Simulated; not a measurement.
# La2Ge4Si2Cd, PBE with spin-orbit coupling: a self-consistent calculation at fixed positions

Program: an electronic-structure code (development build), plane waves with its own PAW datasets. The cell is a known structure type with other elements put in, then strained and with its atoms displaced. It was generated, and needn't be a real material.

## Input

Lengths are in Å, energies in eV and positions fractional. Keys for the starting density, mixing and convergence are left out.

```yaml
crystal:
  lattice:
    - [4.320653, -0.098802, 0.061692]
    - [2.411339, -10.819094, 0.000289]
    - [-0.065027, -0.012678, -4.543142]
  atoms:
    - { symbol: La, position: [0.128394, 0.658367, 0.017178] }
    - { symbol: La, position: [0.781828, 0.344597, 0.959272] }
    - { symbol: Ge, position: [0.119248, 0.866356, 0.503909] }
    - { symbol: Ge, position: [0.869329, 0.123799, 0.50069] }
    - { symbol: Ge, position: [0.490303, 0.11332, 0.998454] }
    - { symbol: Ge, position: [0.56396, 0.882024, 0.968598] }
    - { symbol: Si, position: [0.27848, 0.424451, 0.558241] }
    - { symbol: Si, position: [0.671427, 0.582979, 0.522328] }
    - { symbol: Cd, position: [0.013115, 0.999742, 0.975729] }
kpoints:
  mp_grid: { grid: [4, 2, 4], shift: [0.0, 0.5, 0.0] }
magnetization:
  noncollinear: true
  spin_orbit: true
scf:
  occupations: { method: fermi_dirac }
hamiltonian:
  pseudopotentials: { kind: paw_fr }
  xc: pbe
basis:
  ecutwfc: 420
```

## Result

- Free energy: -39219.5391 eV per cell, -4357.7266 eV per atom (its zero depends on the PAW datasets)
- Energy extrapolated to zero smearing: -39219.4856 eV per cell
- Valence electrons: 106
- k-points at the start of the run: 16
- Spin: spinor wavefunctions, with every site's spin moment under 0.01 μB

Electrons near each atom are the smooth valence density's integral over a sphere (radii in Å: La 1.40, Ge 1.40, Si 1.40, Cd 1.40). The spheres may overlap, only waves up to 11 Å⁻¹ are summed, and the values aren't ionic charges.

| Atom | Electrons |
|---|---|
| La 1 | 8.20 |
| La 2 | 8.24 |
| Ge 3 | 12.81 |
| Ge 4 | 12.82 |
| Ge 5 | 13.11 |
| Ge 6 | 13.04 |
| Si 7 | 3.14 |
| Si 8 | 3.06 |
| Cd 9 | 19.35 |

Long-wave Fourier components of the smooth valence density, as its integral over the cell times exp(-iG·r), in electrons:

| h k l | d, Å | Re | Im |
|---|---|---|---|
| 0 1 0 | 10.761 | 40.6 | 1.15 |
| 0 2 0 | 5.380 | 16.0 | 0.03 |
| 0 0 1 | 4.542 | 24.8 | 7.41 |
| 1 1 0 | 4.270 | 24.1 | 4.92 |
| 1 0 0 | 4.194 | 14.3 | 4.38 |
| 0 1 1 | 4.194 | 14.2 | 2.61 |
| 0 1 -1 | 4.174 | 13.2 | -3.14 |
| 1 2 0 | 3.776 | 14.0 | -1.40 |
| 1 -1 0 | 3.625 | -5.03 | -1.61 |
| 0 3 0 | 3.587 | -3.23 | -2.22 |
| 0 2 1 | 3.482 | 8.41 | 2.67 |
| 0 2 -1 | 3.459 | 16.6 | -2.54 |
| 1 1 -1 | 3.154 | -20.6 | 0.68 |
| 1 0 -1 | 3.127 | -13.1 | 2.48 |

This state isn't known to be the ground state.
